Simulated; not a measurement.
# Cr2F10Ca2, PBE +U: a self-consistent calculation at fixed positions

Program: an electronic-structure code (development build), plane waves with its own PAW datasets. The cell is a slab in vacuum. It was generated, and needn't be a real material.

## Input

Lengths are in Å, energies in eV and positions fractional. Keys for the starting density, mixing and convergence are left out.

```yaml
crystal:
  lattice:
    - [5.750923, 0.0, 0.0]
    - [1.922885, -5.186805, 0.0]
    - [0.0, 0.0, 23.18360168]
  atoms:
    - { symbol: Cr, position: [0.386289, 0.351699, 0.60931844], spin: 3.0 }
    - { symbol: Cr, position: [0.143441, 0.129189, 0.46361944], spin: 3.0 }
    - { symbol: F, position: [0.794524, 0.750521, 0.36663846] }
    - { symbol: F, position: [0.338741, 0.299816, 0.44830737] }
    - { symbol: F, position: [0.519013, 0.508625, 0.5815505] }
    - { symbol: F, position: [0.992129, 0.940728, 0.51220974] }
    - { symbol: Ca, position: [0.735845, 0.821141, 0.54844313] }
    - { symbol: Ca, position: [0.587516, 0.55022, 0.39395475] }
    - { symbol: F, position: [0.625731, 0.093333, 0.63336154] }
    - { symbol: F, position: [0.401628, 0.881919, 0.4700474] }
    - { symbol: F, position: [0.997708, 0.656852, 0.61597476] }
    - { symbol: F, position: [0.887824, 0.477508, 0.48552271] }
    - { symbol: F, position: [0.332053, 0.192024, 0.55303235] }
    - { symbol: F, position: [0.946506, 0.161203, 0.411147] }
kpoints:
  mp_grid: { grid: [4, 4, 1], shift: [0.0, 0.5, 0.0] }
magnetization:
  spin_polarized: true
scf:
  occupations: { method: fermi_dirac }
  lower_state_search: "off"
hamiltonian:
  pseudopotentials: { kind: paw }
  xc: pbe
  hubbard:
    projectors: all-electron-ortho-atomic
    sites: [{ species: Cr, l: d, u_eff: 3.42 }]
efield:
  axis: 3
  dipole_correction: true
  amplitude: -0.26
basis:
  ecutwfc: 420
```

## Result

- Free energy: -18476.6302 eV per cell, -1319.7593 eV per atom (its zero depends on the PAW datasets)
- Energy extrapolated to zero smearing: -18476.6302 eV per cell
- Valence electrons: 118
- k-points at the start of the run: 8
- Spin: collinear
- Total spin moment of the cell: about 6.0 μB

Electrons near each atom are the smooth valence density's integral over a sphere (radii in Å: Cr 1.40, F 0.96, Ca 1.40). The spheres may overlap, only waves up to 11 Å⁻¹ are summed, and the values aren't ionic charges. The spin moments are the program's own, from other spheres that don't overlap.

| Atom | Electrons | Spin moment, μB |
|---|---|---|
| Cr 1 | 16.55 | 1.80 |
| Cr 2 | 16.04 | 2.01 |
| F 3 | 6.68 | 0.00 |
| F 4 | 6.79 | 0.02 |
| F 5 | 7.04 | 0.06 |
| F 6 | 6.78 | 0.01 |
| Ca 7 | 8.68 | 0.00 |
| Ca 8 | 8.51 | 0.00 |
| F 9 | 6.80 | 0.03 |
| F 10 | 6.88 | 0.02 |
| F 11 | 6.68 | 0.01 |
| F 12 | 6.72 | 0.01 |
| F 13 | 6.83 | 0.03 |
| F 14 | 6.86 | 0.05 |

Long-wave Fourier components of the smooth valence density, as its integral over the cell times exp(-iG·r), in electrons:

| h k l | d, Å | Re | Im |
|---|---|---|---|
| 0 0 1 | 23.184 | -102 | 5.57 |
| 0 0 2 | 11.592 | 61.7 | -7.39 |
| 0 0 3 | 7.728 | -16.7 | 3.79 |
| 0 0 4 | 5.796 | -14.0 | 3.90 |
| 1 0 0 | 5.392 | -5.34 | -1.19 |
| 1 0 1 | 5.252 | 7.31 | -5.15 |
| 1 0 -1 | 5.252 | -2.04 | 13.2 |
| 0 1 0 | 5.187 | 0.77 | -11.5 |
| 0 1 1 | 5.062 | 2.00 | 8.40 |
| 0 1 -1 | 5.062 | -7.53 | 13.6 |
| 1 0 2 | 4.889 | -1.13 | 4.31 |
| 1 0 -2 | 4.889 | 9.42 | -24.6 |
| 0 1 2 | 4.734 | 3.80 | -3.97 |
| 0 1 -2 | 4.734 | 12.2 | -14.5 |

This state isn't known to be the ground state.
